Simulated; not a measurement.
# HgAg2Pb4, r2SCAN: a self-consistent calculation at fixed positions

Program: an electronic-structure code (development build), plane waves with its own PAW datasets. The cell is a known structure type with other elements put in, at an estimated volume, with no exact symmetry. It was generated, and needn't be a real material.

## Input

Lengths are in Å, energies in eV and positions fractional. Keys for the starting density, mixing and convergence are left out.

```yaml
crystal:
  lattice:
    - [5.85433301, -0.01602416, -0.05224276]
    - [-0.01602416, 5.77446582, 0.0757098]
    - [-0.05224276, 0.0757098, 5.8564652]
  atoms:
    - { symbol: Hg, position: [0.981006, 0.978101, 0.979238] }
    - { symbol: Ag, position: [0.947254, 0.489065, 0.524705] }
    - { symbol: Ag, position: [0.48463, 0.983733, 0.511457] }
    - { symbol: Pb, position: [0.248909, 0.293381, 0.234353] }
    - { symbol: Pb, position: [0.248435, 0.743228, 0.760521] }
    - { symbol: Pb, position: [0.751713, 0.759011, 0.217693] }
    - { symbol: Pb, position: [0.730887, 0.258096, 0.754322] }
kpoints:
  mp_grid: { grid: [3, 3, 3], shift: [0.0, 0.5, 0.0] }
magnetization:
  spin_polarized: false
scf:
  occupations: { method: fermi_dirac }
  lower_state_search: "off"
hamiltonian:
  pseudopotentials: { kind: paw }
  xc: r2scan
basis:
  ecutwfc: 500
```

## Result

- Free energy: -76711.2135 eV per cell, -10958.7448 eV per atom (its zero depends on the PAW datasets)
- Energy extrapolated to zero smearing: -76711.1428 eV per cell
- Valence electrons: 114
- k-points at the start of the run: 14
- Spin: not polarised

Electrons near each atom are the smooth valence density's integral over a sphere (radii in Å: Hg 1.40, Ag 1.40, Pb 1.40). The spheres may overlap, only waves up to 11 Å⁻¹ are summed, and the values aren't ionic charges.

| Atom | Electrons |
|---|---|
| Hg 1 | 19.20 |
| Ag 2 | 18.51 |
| Ag 3 | 18.37 |
| Pb 4 | 12.01 |
| Pb 5 | 12.28 |
| Pb 6 | 12.33 |
| Pb 7 | 12.40 |

Long-wave Fourier components of the smooth valence density, as its integral over the cell times exp(-iG·r), in electrons:

| h k l | d, Å | Re | Im |
|---|---|---|---|
| 0 0 1 | 5.854 | -11.7 | 6.38 |
| 1 0 0 | 5.854 | 15.4 | 5.85 |
| 0 1 0 | 5.773 | 13.6 | 3.36 |
| 1 0 -1 | 4.177 | 17.1 | -2.85 |
| 0 1 1 | 4.165 | 14.9 | 4.91 |
| 1 -1 0 | 4.121 | -14.7 | -2.33 |
| 1 0 1 | 4.103 | 15.0 | 0.89 |
| 1 1 0 | 4.100 | -13.5 | -0.60 |
| 0 1 -1 | 4.058 | 14.7 | 1.11 |
| 1 -1 -1 | 3.420 | 37.7 | 37.8 |
| 1 1 1 | 3.368 | 39.3 | 43.3 |
| 1 1 -1 | 3.349 | 34.6 | -19.6 |
| 1 -1 1 | 3.322 | 45.7 | -30.0 |
| 0 0 2 | 2.927 | 7.49 | -5.38 |

This state isn't known to be the ground state.
